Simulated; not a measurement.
# PtCoF6, PBE with spin-orbit coupling: a self-consistent calculation at fixed positions

Program: an electronic-structure code (development build), plane waves with its own PAW datasets. The cell is strained, with displaced atoms. It was generated, and needn't be a real material.

## Input

Lengths are in Å, energies in eV and positions fractional. Keys for the starting density, mixing and convergence are left out.

```yaml
crystal:
  lattice:
    - [4.941147, -0.05585, -0.02621]
    - [-2.518942, 4.40694, -0.141054]
    - [0.008115, -3.083225, 4.718395]
  atoms:
    - { symbol: Pt, position: [0.984605, 0.982287, 0.970894] }
    - { symbol: Co, position: [0.534116, 0.049293, 0.52368], spin: 3, spin_axis: [0.99992, -0.0113, -0.0053] }
    - { symbol: F, position: [0.239462, 0.902369, 0.779082] }
    - { symbol: F, position: [0.893565, 0.154511, 0.761849] }
    - { symbol: F, position: [0.634159, 0.523193, 0.748417] }
    - { symbol: F, position: [0.760157, 0.117923, 0.265228] }
    - { symbol: F, position: [0.130776, 0.891285, 0.262409] }
    - { symbol: F, position: [0.360694, 0.462747, 0.26148] }
kpoints:
  mp_grid: { grid: [5, 5, 4], shift: [0.0, 0.0, 0.0] }
magnetization:
  noncollinear: true
  spin_orbit: true
scf:
  occupations: { method: fermi_dirac }
hamiltonian:
  pseudopotentials: { kind: paw_fr }
  xc: pbe
basis:
  ecutwfc: 420
```

## Result

- Free energy: -22527.3841 eV per cell, -2815.9230 eV per atom (its zero depends on the PAW datasets)
- Energy extrapolated to zero smearing: -22527.3619 eV per cell
- Valence electrons: 77
- k-points at the start of the run: 100
- Spin: spinor wavefunctions
- Total spin moment of the cell: about (3.0, -0.1, 0.0) μB

Electrons near each atom are the smooth valence density's integral over a sphere (radii in Å: Pt 1.40, Co 1.39, F 0.96). The spheres may overlap, only waves up to 11 Å⁻¹ are summed, and the values aren't ionic charges. The spin moments are the program's own, under a smooth weight round each atom that overlaps its neighbours', so an atom can show some of a neighbour's spin and they needn't add up to the total.

| Atom | Electrons | Spin moment (x, y, z), μB |
|---|---|---|
| Pt 1 | 18.35 | 0.04, -0.03, 0.00 |
| Co 2 | 16.86 | 2.53, -0.03, -0.02 |
| F 3 | 6.89 | 0.08, -0.01, 0.00 |
| F 4 | 6.74 | 0.18, -0.01, 0.00 |
| F 5 | 6.94 | 0.22, -0.01, -0.01 |
| F 6 | 6.74 | 0.19, -0.01, 0.00 |
| F 7 | 6.67 | 0.13, -0.01, 0.00 |
| F 8 | 6.76 | 0.07, -0.01, 0.00 |

Long-wave Fourier components of the smooth valence density, as the integral over the cell of the density times exp(-iG·r), in electrons:

| h k l | d, Å | Re | Im |
|---|---|---|---|
| 0 0 1 | 4.607 | -0.63 | 4.42 |
| 0 1 -1 | 4.254 | 1.29 | 2.77 |
| 1 -1 0 | 4.114 | 1.81 | -2.22 |
| 1 0 0 | 4.020 | 1.16 | 3.36 |
| 1 -1 1 | 3.719 | 30.1 | 0.34 |
| 1 0 -1 | 3.700 | 31.4 | -3.17 |
| 0 1 0 | 3.581 | 30.1 | -4.98 |
| 0 1 -2 | 2.809 | 17.2 | -3.30 |
| 1 -1 -1 | 2.672 | 15.6 | 0.65 |
| 1 0 1 | 2.627 | 15.6 | -1.76 |
| 1 -2 1 | 2.535 | 11.5 | 2.90 |
| 1 1 -1 | 2.485 | 3.02 | -5.12 |
| 2 -1 0 | 2.470 | 4.61 | -1.08 |
| 1 0 -2 | 2.367 | -5.59 | -3.64 |

This state isn't known to be the ground state.
